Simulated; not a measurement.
# Rb3Cl6Sc, PBE: a self-consistent calculation at fixed positions

Program: an electronic-structure code (development build), plane waves with its own PAW datasets. The cell is a known structure type with other elements put in, at an estimated volume. It was generated, and needn't be a real material.

## Input

Lengths are in Å, energies in eV and positions fractional. Keys for the starting density, mixing and convergence are left out.

```yaml
crystal:
  lattice:
    - [0.0, 5.429113, 5.429113]
    - [5.429113, 0.0, 5.429113]
    - [5.429113, 5.429113, 0.0]
  atoms:
    - { symbol: Rb, position: [0.25, 0.25, 0.25] }
    - { symbol: Rb, position: [0.75, 0.75, 0.75] }
    - { symbol: Rb, position: [0.5, 0.5, 0.5] }
    - { symbol: Cl, position: [0.238, 0.762, 0.762] }
    - { symbol: Cl, position: [0.762, 0.238, 0.762] }
    - { symbol: Cl, position: [0.762, 0.238, 0.238] }
    - { symbol: Cl, position: [0.238, 0.762, 0.238] }
    - { symbol: Cl, position: [0.762, 0.762, 0.238] }
    - { symbol: Cl, position: [0.238, 0.238, 0.762] }
    - { symbol: Sc, position: [0.0, 0.0, 0.0] }
kpoints:
  mp_grid: { grid: [3, 3, 3], shift: [0.0, 0.0, 0.0] }
magnetization:
  spin_polarized: false
scf:
  occupations: { method: fermi_dirac }
  lower_state_search: "off"
hamiltonian:
  pseudopotentials: { kind: paw }
  xc: pbe
basis:
  ecutwfc: 420
```

## Result

- Free energy: -18434.5454 eV per cell, -1843.4545 eV per atom (its zero depends on the PAW datasets)
- Energy extrapolated to zero smearing: -18434.5454 eV per cell
- Valence electrons: 80
- k-points at the start of the run: 4
- Spin: not polarised

Electrons near each atom are the smooth valence density's integral over a sphere (radii in Å: Rb 1.40, Cl 1.28, Sc 1.40). The spheres may overlap, only waves up to 11 Å⁻¹ are summed, and the values aren't ionic charges.

| Atom | Electrons |
|---|---|
| Rb 1 | 7.42 |
| Rb 2 | 7.42 |
| Rb 3 | 7.60 |
| Cl 4 | 6.23 |
| Cl 5 | 6.23 |
| Cl 6 | 6.23 |
| Cl 7 | 6.23 |
| Cl 8 | 6.23 |
| Cl 9 | 6.23 |
| Sc 10 | 9.35 |

Long-wave Fourier components of the smooth valence density, as its integral over the cell times exp(-iG·r), in electrons:

| h k l | d, Å | Re | Im |
|---|---|---|---|
| 0 0 1 | 6.269 | 4.69 | 0.00 |
| 0 1 0 | 6.269 | 4.69 | 0.00 |
| 1 0 0 | 6.269 | 4.69 | 0.00 |
| 1 1 1 | 6.269 | 4.69 | 0.00 |
| 0 1 1 | 5.429 | 13.8 | 0.00 |
| 1 0 1 | 5.429 | 13.8 | 0.00 |
| 1 1 0 | 5.429 | 13.8 | 0.00 |
| 0 1 -1 | 3.839 | 14.3 | 0.00 |
| 1 0 -1 | 3.839 | 14.3 | 0.00 |
| 1 1 2 | 3.839 | 14.3 | 0.00 |
| 1 2 1 | 3.839 | 14.3 | 0.00 |
| 1 -1 0 | 3.839 | 14.3 | 0.00 |
| 2 1 1 | 3.839 | 14.3 | 0.00 |
| 0 1 2 | 3.274 | 1.35 | 0.00 |

This state isn't known to be the ground state.
